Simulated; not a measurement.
# Se4CdIn2, r2SCAN: a self-consistent calculation at fixed positions

Program: an electronic-structure code (development build), plane waves with its own PAW datasets. The cell is a known structure type with other elements put in, at an estimated volume, with no exact symmetry. It was generated, and needn't be a real material.

## Input

Lengths are in Å, energies in eV and positions fractional. Keys for the starting density, mixing and convergence are left out.

```yaml
crystal:
  lattice:
    - [0.02985718, 5.62957945, 0.01178037]
    - [5.84420376, 0.02985718, 0.06859752]
    - [2.86681449, 2.81765972, -5.86759313]
  atoms:
    - { symbol: Se, position: [0.349169, 0.393465, 0.724797] }
    - { symbol: Se, position: [0.62569, 0.101661, 0.242825] }
    - { symbol: Se, position: [0.918424, 0.865289, 0.729878] }
    - { symbol: Se, position: [0.128987, 0.640441, 0.257479] }
    - { symbol: Cd, position: [0.998752, 0.011498, 0.007994] }
    - { symbol: In, position: [0.754148, 0.262514, 0.503306] }
    - { symbol: In, position: [0.506749, 0.481067, 0.998892] }
kpoints:
  mp_grid: { grid: [4, 4, 3], shift: [0.5, 0.0, 0.5] }
magnetization:
  spin_polarized: false
scf:
  occupations: { method: gaussian, width: 0.0246 }
  lower_state_search: "off"
hamiltonian:
  pseudopotentials: { kind: paw }
  xc: r2scan
basis:
  ecutwfc: 500
```

## Result

- Free energy: -41408.6672 eV per cell, -5915.5239 eV per atom (its zero depends on the PAW datasets)
- Energy extrapolated to zero smearing: -41408.6672 eV per cell
- Valence electrons: 110
- k-points at the start of the run: 24
- Spin: not polarised

Electrons near each atom are the smooth valence density's integral over a sphere (radii in Å: Se 1.40, Cd 1.40, In 1.40). The spheres may overlap, only waves up to 11 Å⁻¹ are summed, and the values aren't ionic charges.

| Atom | Electrons |
|---|---|
| Se 1 | 15.13 |
| Se 2 | 15.24 |
| Se 3 | 15.04 |
| Se 4 | 15.13 |
| Cd 5 | 19.03 |
| In 6 | 11.48 |
| In 7 | 11.45 |

Long-wave Fourier components of the smooth valence density, as the integral over the cell of the density times exp(-iG·r), in electrons:

| h k l | d, Å | Re | Im |
|---|---|---|---|
| 0 0 1 | 5.907 | 13.6 | -0.84 |
| 0 1 0 | 5.287 | 6.63 | -8.59 |
| 0 1 1 | 5.189 | 9.82 | 2.15 |
| 1 0 0 | 5.090 | 10.8 | 6.21 |
| 1 0 1 | 5.074 | 9.25 | -4.59 |
| 1 1 1 | 4.075 | 15.5 | -1.14 |
| 1 -1 0 | 4.033 | 14.5 | -0.38 |
| 1 1 0 | 3.385 | 32.6 | 45.4 |
| 1 -1 1 | 3.352 | 29.1 | 44.8 |
| 1 1 2 | 3.324 | 35.2 | -48.0 |
| 1 -1 -1 | 3.310 | 25.7 | -43.8 |
| 0 1 -1 | 3.302 | 7.41 | 9.30 |
| 1 0 -1 | 3.233 | 1.72 | -8.55 |
| 0 1 2 | 3.230 | 2.78 | -15.4 |

This state isn't known to be the ground state.
